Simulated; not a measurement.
# O7Zn2V2, LDA: a self-consistent calculation at fixed positions

Program: an electronic-structure code (development build), plane waves with its own PAW datasets. The cell is strained, with displaced atoms. It was generated, and needn't be a real material.

## Input

Lengths are in Å, energies in eV and positions fractional. Keys for the starting density, mixing and convergence are left out.

```yaml
crystal:
  lattice:
    - [3.48128625, 4.2055759, -0.05280585]
    - [3.42037283, -4.15553962, -0.020076]
    - [1.62110427, 0.02992202, -4.81807766]
  atoms:
    - { symbol: O, position: [0.40218244, 0.41086918, 0.79579782] }
    - { symbol: O, position: [0.59031527, 0.59704706, 0.19634542] }
    - { symbol: O, position: [0.36645233, 0.06434311, 0.29533235] }
    - { symbol: O, position: [0.94007237, 0.63413446, 0.70313354] }
    - { symbol: O, position: [0.62552924, 0.92763197, 0.70975423] }
    - { symbol: O, position: [0.0718943, 0.36784017, 0.28906307] }
    - { symbol: Zn, position: [0.31608395, 0.68433948, 0.50538627] }
    - { symbol: Zn, position: [0.68461493, 0.31391312, 0.50373926] }
    - { symbol: V, position: [0.21915243, 0.21957057, 0.08540166] }
    - { symbol: V, position: [0.77868395, 0.77706106, 0.90695045] }
    - { symbol: O, position: [0.99836119, 0.0083446, 0.99230519] }
kpoints:
  mp_grid: { grid: [4, 4, 4], shift: [0.5, 0.0, 0.5] }
magnetization:
  spin_polarized: false
scf:
  occupations: { method: fermi_dirac }
  lower_state_search: "off"
hamiltonian:
  pseudopotentials: { kind: paw }
  xc: lda
basis:
  ecutwfc: 420
```

## Result

- Free energy: -16103.1407 eV per cell, -1463.9219 eV per atom (its zero depends on the PAW datasets)
- Energy extrapolated to zero smearing: -16103.1407 eV per cell
- Valence electrons: 92
- k-points at the start of the run: 32
- Spin: not polarised

Electrons near each atom are the smooth valence density's integral over a sphere (radii in Å: O 0.95, Zn 1.40, V 1.40). The spheres may overlap, only waves up to 11 Å⁻¹ are summed, and the values aren't ionic charges.

| Atom | Electrons |
|---|---|
| O 1 | 5.83 |
| O 2 | 5.82 |
| O 3 | 5.72 |
| O 4 | 5.77 |
| O 5 | 5.75 |
| O 6 | 5.77 |
| Zn 7 | 11.34 |
| Zn 8 | 11.16 |
| V 9 | 15.86 |
| V 10 | 15.82 |
| O 11 | 5.81 |

Long-wave Fourier components of the smooth valence density, as the integral over the cell of the density times exp(-iG·r), in electrons:

| h k l | d, Å | Re | Im |
|---|---|---|---|
| 1 0 0 | 5.169 | -5.35 | -0.70 |
| 0 1 0 | 5.112 | -5.25 | 0.24 |
| 0 0 1 | 4.801 | 0.52 | 1.31 |
| 1 -1 0 | 4.180 | 15.6 | 0.96 |
| 1 0 1 | 4.102 | -3.31 | 0.04 |
| 0 1 1 | 4.048 | -4.04 | -0.63 |
| 1 1 0 | 3.259 | -7.74 | -0.49 |
| 1 1 1 | 3.236 | -39.1 | -0.41 |
| 1 -1 1 | 3.164 | 34.9 | 0.66 |
| 1 -1 -1 | 3.141 | 34.9 | 0.56 |
| 1 0 -1 | 3.128 | 24.9 | 0.06 |
| 0 1 -1 | 3.127 | 25.2 | -0.20 |
| 2 0 0 | 2.584 | -12.2 | -0.34 |
| 2 0 1 | 2.579 | -5.36 | -0.43 |

This state isn't known to be the ground state.
